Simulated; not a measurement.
# OsMgBa2O6, r2SCAN: a self-consistent calculation at fixed positions

Program: an electronic-structure code (development build), plane waves with its own PAW datasets. The cell is a known structure type with other elements put in, at an estimated volume. It was generated, and needn't be a real material.

## Input

Lengths are in Å, energies in eV and positions fractional. Keys for the starting density, mixing and convergence are left out.

```yaml
crystal:
  lattice:
    - [0.0, 4.0059334, 4.0059334]
    - [4.0059334, 0.0, 4.0059334]
    - [4.0059334, 4.0059334, 0.0]
  atoms:
    - { symbol: Os, position: [0.0, 0.0, 0.0], spin: 2.0 }
    - { symbol: Mg, position: [0.5, 0.5, 0.5] }
    - { symbol: Ba, position: [0.25, 0.25, 0.25] }
    - { symbol: Ba, position: [0.75, 0.75, 0.75] }
    - { symbol: O, position: [0.762111198, 0.237888802, 0.237888802] }
    - { symbol: O, position: [0.237888802, 0.762111198, 0.762111198] }
    - { symbol: O, position: [0.237888802, 0.762111198, 0.237888802] }
    - { symbol: O, position: [0.762111198, 0.237888802, 0.762111198] }
    - { symbol: O, position: [0.237888802, 0.237888802, 0.762111198] }
    - { symbol: O, position: [0.762111198, 0.762111198, 0.237888802] }
kpoints:
  mp_grid: { grid: [4, 4, 4], shift: [0.0, 0.0, 0.0] }
magnetization:
  spin_polarized: true
scf:
  occupations: { method: gaussian, width: 0.0147 }
hamiltonian:
  pseudopotentials: { kind: paw }
  xc: r2scan
basis:
  ecutwfc: 500
```

## Result

- Free energy: -28673.3812 eV per cell, -2867.3381 eV per atom (its zero depends on the PAW datasets)
- Energy extrapolated to zero smearing: -28673.3803 eV per cell
- Valence electrons: 82
- k-points at the start of the run: 8
- Spin: collinear
- Total spin moment of the cell: about 2.0 μB

Electrons near each atom are the smooth valence density's integral over a sphere (radii in Å: Os 1.40, Mg 1.40, Ba 1.40, O 0.95). The spheres may overlap, only waves up to 11 Å⁻¹ are summed, and the values aren't ionic charges. The spin moments are the program's own, from other spheres that don't overlap.

| Atom | Electrons | Spin moment, μB |
|---|---|---|
| Os 1 | 15.96 | 0.87 |
| Mg 2 | 9.53 | 0.00 |
| Ba 3 | 7.42 | 0.01 |
| Ba 4 | 7.42 | 0.01 |
| O 5 | 5.78 | 0.08 |
| O 6 | 5.78 | 0.08 |
| O 7 | 5.78 | 0.08 |
| O 8 | 5.78 | 0.08 |
| O 9 | 5.78 | 0.08 |
| O 10 | 5.78 | 0.08 |

Long-wave Fourier components of the smooth valence density, as its integral over the cell times exp(-iG·r), in electrons:

| h k l | d, Å | Re | Im |
|---|---|---|---|
| 0 0 1 | 4.626 | 6.19 | 0.00 |
| 0 1 0 | 4.626 | 6.19 | 0.00 |
| 1 0 0 | 4.626 | 6.19 | 0.00 |
| 1 1 1 | 4.626 | 6.19 | 0.00 |
| 0 1 1 | 4.006 | 19.0 | 0.00 |
| 1 0 1 | 4.006 | 19.0 | 0.00 |
| 1 1 0 | 4.006 | 19.0 | 0.00 |
| 0 1 -1 | 2.833 | 12.8 | 0.00 |
| 1 0 -1 | 2.833 | 12.8 | 0.00 |
| 1 1 2 | 2.833 | 12.8 | 0.00 |
| 1 2 1 | 2.833 | 12.8 | 0.00 |
| 1 -1 0 | 2.833 | 12.8 | 0.00 |
| 2 1 1 | 2.833 | 12.8 | 0.00 |
| 0 1 2 | 2.416 | -0.11 | 0.00 |

This state isn't known to be the ground state.
